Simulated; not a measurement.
# Na4O8Co2Sn2, PBE: a self-consistent calculation at fixed positions

Program: an electronic-structure code (development build), plane waves with its own PAW datasets. The cell is a known structure type with other elements put in, at an estimated volume. It was generated, and needn't be a real material.

## Input

Lengths are in Å, energies in eV and positions fractional. Keys for the starting density, mixing and convergence are left out.

```yaml
crystal:
  lattice:
    - [5.417364, 0.0, 0.0]
    - [-0.001038, 7.298538, 0.0]
    - [0.0, 0.0, 5.700186]
  atoms:
    - { symbol: Na, position: [0.4842, 0.2504, 0.3212] }
    - { symbol: Na, position: [0.9842, 0.7504, 0.6788] }
    - { symbol: O, position: [0.9246, 0.2229, 0.3818] }
    - { symbol: O, position: [0.4246, 0.7229, 0.6182] }
    - { symbol: O, position: [0.4215, 0.5471, 0.1547] }
    - { symbol: O, position: [0.9215, 0.0471, 0.8453] }
    - { symbol: O, position: [0.3664, 0.9518, 0.2047] }
    - { symbol: O, position: [0.8664, 0.4518, 0.7953] }
    - { symbol: Na, position: [0.9967, 0.4862, 0.1804] }
    - { symbol: Na, position: [0.4967, 0.9862, 0.8196] }
    - { symbol: Co, position: [0.0, 0.0, 0.1855] }
    - { symbol: Co, position: [0.5, 0.5, 0.8145] }
    - { symbol: O, position: [0.8346, 0.7733, 0.2925] }
    - { symbol: O, position: [0.3346, 0.2733, 0.7075] }
    - { symbol: Sn, position: [0.0061, 0.2451, 0.6845] }
    - { symbol: Sn, position: [0.5061, 0.7451, 0.3155] }
kpoints:
  mp_grid: { grid: [4, 3, 3], shift: [0.5, 0.5, 0.0] }
magnetization:
  spin_polarized: false
scf:
  occupations: { method: fermi_dirac }
  lower_state_search: "off"
hamiltonian:
  pseudopotentials: { kind: paw }
  xc: pbe
basis:
  ecutwfc: 420
```

## Result

- Free energy: -32779.7183 eV per cell, -2048.7324 eV per atom (its zero depends on the PAW datasets)
- Energy extrapolated to zero smearing: -32779.3169 eV per cell
- Valence electrons: 146
- k-points at the start of the run: 12
- Spin: not polarised

Electrons near each atom are the smooth valence density's integral over a sphere (radii in Å: Na 1.40, O 0.95, Co 1.39, Sn 1.40). The spheres may overlap, only waves up to 11 Å⁻¹ are summed, and the values aren't ionic charges.

| Atom | Electrons |
|---|---|
| Na 1 | 8.35 |
| Na 2 | 8.35 |
| O 3 | 5.81 |
| O 4 | 5.81 |
| O 5 | 5.81 |
| O 6 | 5.81 |
| O 7 | 5.79 |
| O 8 | 5.79 |
| Na 9 | 8.42 |
| Na 10 | 8.42 |
| Co 11 | 16.63 |
| Co 12 | 16.63 |
| O 13 | 5.80 |
| O 14 | 5.80 |
| Sn 15 | 14.29 |
| Sn 16 | 14.29 |

Long-wave Fourier components of the smooth valence density, as its integral over the cell times exp(-iG·r), in electrons:

| h k l | d, Å | Re | Im |
|---|---|---|---|
| 0 0 1 | 5.700 | 0.99 | 0.00 |
| 0 1 1 | 4.492 | 13.0 | -16.5 |
| 0 1 -1 | 4.492 | -13.0 | 16.5 |
| 1 -1 0 | 4.350 | 21.7 | 14.8 |
| 1 1 0 | 4.350 | 16.3 | -16.7 |
| 1 0 1 | 3.927 | 0.02 | -5.08 |
| 1 0 -1 | 3.927 | -0.02 | 5.08 |
| 0 2 0 | 3.649 | 5.99 | 1.05 |
| 1 -1 1 | 3.458 | 4.65 | -4.14 |
| 1 -1 -1 | 3.458 | 4.65 | -4.14 |
| 1 1 1 | 3.458 | 7.18 | 3.20 |
| 1 1 -1 | 3.458 | 7.18 | 3.20 |
| 0 2 1 | 3.073 | 43.4 | 1.48 |
| 0 2 -1 | 3.073 | 43.4 | 1.48 |

This state isn't known to be the ground state.
